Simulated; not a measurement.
# O6Ba2Co2, r2SCAN: a self-consistent calculation at fixed positions

Program: an electronic-structure code (development build), plane waves with its own PAW datasets. The cell matches entry 4124649 of the Crystallography Open Database, at 1.026 times its volume per atom.

## Input

Lengths are in Å, energies in eV and positions fractional. Keys for the starting density, mixing and convergence are left out.

```yaml
crystal:
  lattice:
    - [5.63761237, 0.0, 0.0]
    - [-2.81880619, 4.88231351, 0.0]
    - [0.0, 0.0, 4.86105396]
  atoms:
    - { symbol: O, position: [0.83333, 0.66666, 0.25] }
    - { symbol: O, position: [0.16667, 0.83333, 0.75] }
    - { symbol: O, position: [0.33334, 0.16667, 0.25] }
    - { symbol: O, position: [0.16667, 0.33334, 0.75] }
    - { symbol: O, position: [0.83333, 0.16667, 0.25] }
    - { symbol: O, position: [0.66666, 0.83333, 0.75] }
    - { symbol: Ba, position: [0.3333, 0.6667, 0.25] }
    - { symbol: Ba, position: [0.6666, 0.3333, 0.75] }
    - { symbol: Co, position: [0.0, 0.0, 0.0] }
    - { symbol: Co, position: [0.0, 0.0, 0.5] }
kpoints:
  mp_grid: { grid: [4, 4, 4], shift: [0.0, 0.0, 0.5] }
magnetization:
  spin_polarized: false
scf:
  occupations: { method: fermi_dirac }
  lower_state_search: "off"
hamiltonian:
  pseudopotentials: { kind: paw }
  xc: r2scan
basis:
  ecutwfc: 500
```

## Result

- Free energy: -25605.8699 eV per cell, -2560.5870 eV per atom (its zero depends on the PAW datasets)
- Energy extrapolated to zero smearing: -25605.7160 eV per cell
- Valence electrons: 90
- k-points at the start of the run: 14
- Spin: not polarised

Electrons near each atom are the smooth valence density's integral over a sphere (radii in Å: O 0.95, Ba 1.40, Co 1.39). The spheres may overlap, only waves up to 11 Å⁻¹ are summed, and the values aren't ionic charges.

| Atom | Electrons |
|---|---|
| O 1 | 5.57 |
| O 2 | 5.57 |
| O 3 | 5.57 |
| O 4 | 5.57 |
| O 5 | 5.57 |
| O 6 | 5.57 |
| Ba 7 | 7.32 |
| Ba 8 | 7.32 |
| Co 9 | 17.07 |
| Co 10 | 17.07 |

Long-wave Fourier components of the smooth valence density, as its integral over the cell times exp(-iG·r), in electrons:

| h k l | d, Å | Re | Im |
|---|---|---|---|
| 1 0 0 | 4.882 | 28.6 | 0.00 |
| 1 -1 0 | 4.882 | 28.6 | 0.00 |
| 0 1 0 | 4.882 | 28.6 | 0.00 |
| 1 0 1 | 3.445 | 0.91 | 0.00 |
| 1 0 -1 | 3.445 | -0.91 | 0.00 |
| 1 -1 1 | 3.445 | -0.91 | 0.00 |
| 1 -1 -1 | 3.445 | 0.91 | 0.00 |
| 0 1 1 | 3.445 | -0.91 | 0.00 |
| 0 1 -1 | 3.445 | 0.91 | 0.00 |
| 2 -1 0 | 2.819 | 21.4 | 0.00 |
| 1 1 0 | 2.819 | 21.4 | 0.00 |
| 1 -2 0 | 2.819 | 21.4 | 0.00 |
| 2 0 0 | 2.441 | 8.61 | 0.00 |
| 2 -2 0 | 2.441 | 8.61 | 0.00 |

This state isn't known to be the ground state.
